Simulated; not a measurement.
# O6Au7N, PBE: a self-consistent calculation at fixed positions

Program: an electronic-structure code (development build), plane waves with its own PAW datasets. The cell is a known structure type with other elements put in, then strained and with its atoms displaced. It was generated, and needn't be a real material.

## Input

Lengths are in Å, energies in eV and positions fractional. Keys for the starting density, mixing and convergence are left out.

```yaml
crystal:
  lattice:
    - [-0.005675, 4.832457, 4.819943]
    - [4.812208, -0.009454, 4.823722]
    - [4.821431, 4.84546, -0.018678]
  atoms:
    - { symbol: O, position: [0.256563, 0.246323, 0.248616] }
    - { symbol: Au, position: [0.517906, 0.967946, 0.99595] }
    - { symbol: Au, position: [0.502108, 0.011949, 0.536649] }
    - { symbol: Au, position: [0.015038, 0.530817, 0.487388] }
    - { symbol: Au, position: [0.017858, 0.454128, 0.024272] }
    - { symbol: Au, position: [0.487779, 0.52865, 0.975558] }
    - { symbol: Au, position: [0.003424, 0.008977, 0.472185] }
    - { symbol: O, position: [0.758799, 0.750004, 0.74781] }
    - { symbol: Au, position: [0.468162, 0.509896, 0.539963] }
    - { symbol: O, position: [0.151748, 0.117809, 0.117787] }
    - { symbol: O, position: [0.606819, 0.124752, 0.148367] }
    - { symbol: O, position: [0.138286, 0.112299, 0.629631] }
    - { symbol: O, position: [0.10294, 0.629898, 0.164826] }
    - { symbol: "N", position: [0.990857, 0.012979, 0.013381] }
kpoints:
  mp_grid: { grid: [3, 3, 3], shift: [0.5, 0.5, 0.5] }
magnetization:
  spin_polarized: false
scf:
  occupations: { method: fermi_dirac, width: 0.0464 }
  lower_state_search: "off"
hamiltonian:
  pseudopotentials: { kind: paw }
  xc: pbe
basis:
  ecutwfc: 420
```

## Result

- Free energy: -95801.6761 eV per cell, -6842.9769 eV per atom (its zero depends on the PAW datasets)
- Energy extrapolated to zero smearing: -95801.6226 eV per cell
- Valence electrons: 174
- k-points at the start of the run: 14
- Spin: not polarised

Electrons near each atom are the smooth valence density's integral over a sphere (radii in Å: O 0.95, Au 1.40, N 1.02). The spheres may overlap, only waves up to 11 Å⁻¹ are summed, and the values aren't ionic charges.

| Atom | Electrons |
|---|---|
| O 1 | 5.44 |
| Au 2 | 17.75 |
| Au 3 | 17.75 |
| Au 4 | 18.01 |
| Au 5 | 17.92 |
| Au 6 | 17.65 |
| Au 7 | 17.79 |
| O 8 | 5.45 |
| Au 9 | 17.55 |
| O 10 | 5.67 |
| O 11 | 5.40 |
| O 12 | 5.44 |
| O 13 | 5.61 |
| N 14 | 4.10 |

Long-wave Fourier components of the smooth valence density, as its integral over the cell times exp(-iG·r), in electrons:

| h k l | d, Å | Re | Im |
|---|---|---|---|
| 0 0 1 | 5.595 | -4.84 | -4.96 |
| 0 1 0 | 5.580 | -2.63 | -3.84 |
| 1 0 0 | 5.575 | -4.90 | -14.4 |
| 1 1 1 | 5.566 | -4.77 | -2.90 |
| 1 0 1 | 4.844 | -22.6 | -12.6 |
| 1 1 0 | 4.831 | -22.8 | 1.31 |
| 0 1 1 | 4.820 | -21.2 | -2.96 |
| 0 1 -1 | 3.429 | 1.52 | 0.07 |
| 1 1 2 | 3.418 | 0.23 | 6.74 |
| 1 0 -1 | 3.417 | -1.57 | 16.3 |
| 1 -1 0 | 3.415 | 0.73 | 10.9 |
| 2 1 1 | 3.413 | 0.37 | -0.62 |
| 1 2 1 | 3.407 | 0.03 | -0.80 |
| 1 0 2 | 2.924 | -14.3 | -0.13 |

This state isn't known to be the ground state.
